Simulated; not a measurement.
# S3BNa4, r2SCAN: a self-consistent calculation at fixed positions

Program: an electronic-structure code (development build), plane waves with its own PAW datasets. The system is an isolated atom, molecule or cluster in a periodic box.

## Input

Lengths are in Å, energies in eV and positions fractional. Keys for the starting density, mixing and convergence are left out.

```yaml
crystal:
  lattice:
    - [13.613737, 0.0, 0.0]
    - [0.0, 11.079101, 0.0]
    - [0.0, 0.0, 13.575891]
  atoms:
    - { symbol: S, position: [0.512365003, 0.626851704, 0.492116399] }
    - { symbol: B, position: [0.499201583, 0.459432031, 0.49317098] }
    - { symbol: S, position: [0.413588048, 0.395811047, 0.404941973] }
    - { symbol: S, position: [0.566762112, 0.373148296, 0.573641841] }
    - { symbol: Na, position: [0.510860638, 0.560387048, 0.304521292] }
    - { symbol: Na, position: [0.303674732, 0.589061244, 0.465187888] }
    - { symbol: Na, position: [0.696325268, 0.551081522, 0.511845254] }
    - { symbol: Na, position: [0.516734487, 0.547199931, 0.695478708] }
kpoints:
  mp_grid: { grid: [1, 1, 1], shift: [0.0, 0.0, 0.0] }
magnetization:
  spin_polarized: false
scf:
  occupations: { method: fermi_dirac }
  lower_state_search: "off"
hamiltonian:
  pseudopotentials: { kind: paw }
  xc: r2scan
basis:
  ecutwfc: 500
```

## Result

- Free energy: -8831.7284 eV per cell, -1103.9661 eV per atom (its zero depends on the PAW datasets)
- Energy extrapolated to zero smearing: -8831.6579 eV per cell
- Valence electrons: 57
- k-points at the start of the run: 1
- Spin: not polarised

Electrons near each atom are the smooth valence density's integral over a sphere (radii in Å: S 1.32, B 1.15, Na 1.40). The spheres may overlap, only waves up to 11 Å⁻¹ are summed, and the values aren't ionic charges.

| Atom | Electrons |
|---|---|
| S 1 | 5.50 |
| B 2 | 3.44 |
| S 3 | 5.49 |
| S 4 | 5.59 |
| Na 5 | 8.26 |
| Na 6 | 8.17 |
| Na 7 | 8.22 |
| Na 8 | 8.21 |

Long-wave Fourier components of the smooth valence density, as its integral over the cell times exp(-iG·r), in electrons:

| h k l | d, Å | Re | Im |
|---|---|---|---|
| 1 0 0 | 13.614 | -42.4 | 1.30 |
| 0 0 1 | 13.576 | -42.1 | -2.36 |
| 0 1 0 | 11.079 | -46.8 | 8.31 |
| 1 0 1 | 9.613 | 23.4 | 0.52 |
| 1 0 -1 | 9.613 | 34.1 | -2.03 |
| 1 1 0 | 8.593 | 35.3 | -6.18 |
| 1 -1 0 | 8.593 | 33.9 | 2.72 |
| 0 1 1 | 8.584 | 35.2 | -3.76 |
| 0 1 -1 | 8.584 | 32.5 | -7.42 |
| 1 1 1 | 7.261 | -20.3 | 2.70 |
| 1 1 -1 | 7.261 | -26.8 | 3.30 |
| 1 -1 1 | 7.261 | -16.2 | -2.25 |
| 1 -1 -1 | 7.261 | -26.7 | 1.04 |
| 2 0 0 | 6.807 | 17.3 | -2.81 |

This state isn't known to be the ground state.
